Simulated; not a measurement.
# Li2Ta2Ge2O10, r2SCAN: a self-consistent calculation at fixed positions

Program: an electronic-structure code (development build), plane waves with its own PAW datasets. The cell is strained, with displaced atoms. It was generated, and needn't be a real material.

## Input

Lengths are in Å, energies in eV and positions fractional. Keys for the starting density, mixing and convergence are left out.

```yaml
crystal:
  lattice:
    - [3.854083, 4.069658, -0.065881]
    - [3.822565, -4.040242, -0.011781]
    - [3.809085, 0.057766, -6.322957]
  atoms:
    - { symbol: Li, position: [0.320461, 0.677266, 0.256806] }
    - { symbol: Li, position: [0.692534, 0.322117, 0.74439] }
    - { symbol: Ta, position: [0.013022, 0.984694, 0.0031] }
    - { symbol: Ta, position: [0.011223, 0.996992, 0.498002] }
    - { symbol: Ge, position: [0.362987, 0.633163, 0.734134] }
    - { symbol: Ge, position: [0.658142, 0.367792, 0.255099] }
    - { symbol: O, position: [0.076075, 0.931012, 0.248631] }
    - { symbol: O, position: [0.926479, 0.074059, 0.748398] }
    - { symbol: O, position: [0.68824, 0.694489, 0.148283] }
    - { symbol: O, position: [0.302301, 0.303244, 0.353309] }
    - { symbol: O, position: [0.30602, 0.294596, 0.852458] }
    - { symbol: O, position: [0.691953, 0.70903, 0.649127] }
    - { symbol: O, position: [0.242566, 0.756572, 0.942505] }
    - { symbol: O, position: [0.238227, 0.759298, 0.581896] }
    - { symbol: O, position: [0.762625, 0.236388, 0.055427] }
    - { symbol: O, position: [0.764873, 0.21323, 0.446884] }
kpoints:
  mp_grid: { grid: [4, 4, 3], shift: [0.5, 0.0, 0.5] }
magnetization:
  spin_polarized: false
scf:
  occupations: { method: gaussian, width: 0.0104 }
  lower_state_search: "off"
hamiltonian:
  pseudopotentials: { kind: paw }
  xc: r2scan
basis:
  ecutwfc: 500
```

## Result

- Free energy: -34602.9515 eV per cell, -2162.6845 eV per atom (its zero depends on the PAW datasets)
- Energy extrapolated to zero smearing: -34602.9515 eV per cell
- Valence electrons: 120
- k-points at the start of the run: 24
- Spin: not polarised

Electrons near each atom are the smooth valence density's integral over a sphere (radii in Å: Li 1.40, Ta 1.40, Ge 1.40, O 0.95). The spheres may overlap, only waves up to 11 Å⁻¹ are summed, and the values aren't ionic charges.

| Atom | Electrons |
|---|---|
| Li 1 | 3.42 |
| Li 2 | 3.28 |
| Ta 3 | 11.86 |
| Ta 4 | 12.01 |
| Ge 5 | 16.04 |
| Ge 6 | 15.07 |
| O 7 | 5.91 |
| O 8 | 5.84 |
| O 9 | 5.91 |
| O 10 | 5.84 |
| O 11 | 5.88 |
| O 12 | 5.92 |
| O 13 | 5.83 |
| O 14 | 6.07 |
| O 15 | 5.77 |
| O 16 | 5.89 |

Long-wave Fourier components of the smooth valence density, as its integral over the cell times exp(-iG·r), in electrons:

| h k l | d, Å | Re | Im |
|---|---|---|---|
| 0 0 1 | 6.284 | -1.39 | 0.70 |
| 1 0 1 | 5.138 | 18.2 | -1.20 |
| 0 1 0 | 5.090 | 7.02 | 1.05 |
| 1 0 0 | 5.088 | 7.00 | -0.64 |
| 0 1 1 | 5.070 | -16.5 | 0.34 |
| 1 -1 0 | 4.055 | 16.5 | 0.05 |
| 1 1 1 | 3.838 | -2.99 | -0.14 |
| 1 -1 1 | 3.428 | -23.5 | -2.53 |
| 1 -1 -1 | 3.386 | 22.8 | -2.33 |
| 1 0 2 | 3.375 | 36.7 | 0.05 |
| 0 1 -1 | 3.353 | 14.4 | 0.16 |
| 0 1 2 | 3.336 | 43.5 | 0.47 |
| 1 0 -1 | 3.333 | -14.5 | 1.17 |
| 1 1 2 | 3.284 | -12.8 | -0.68 |

This state isn't known to be the ground state.
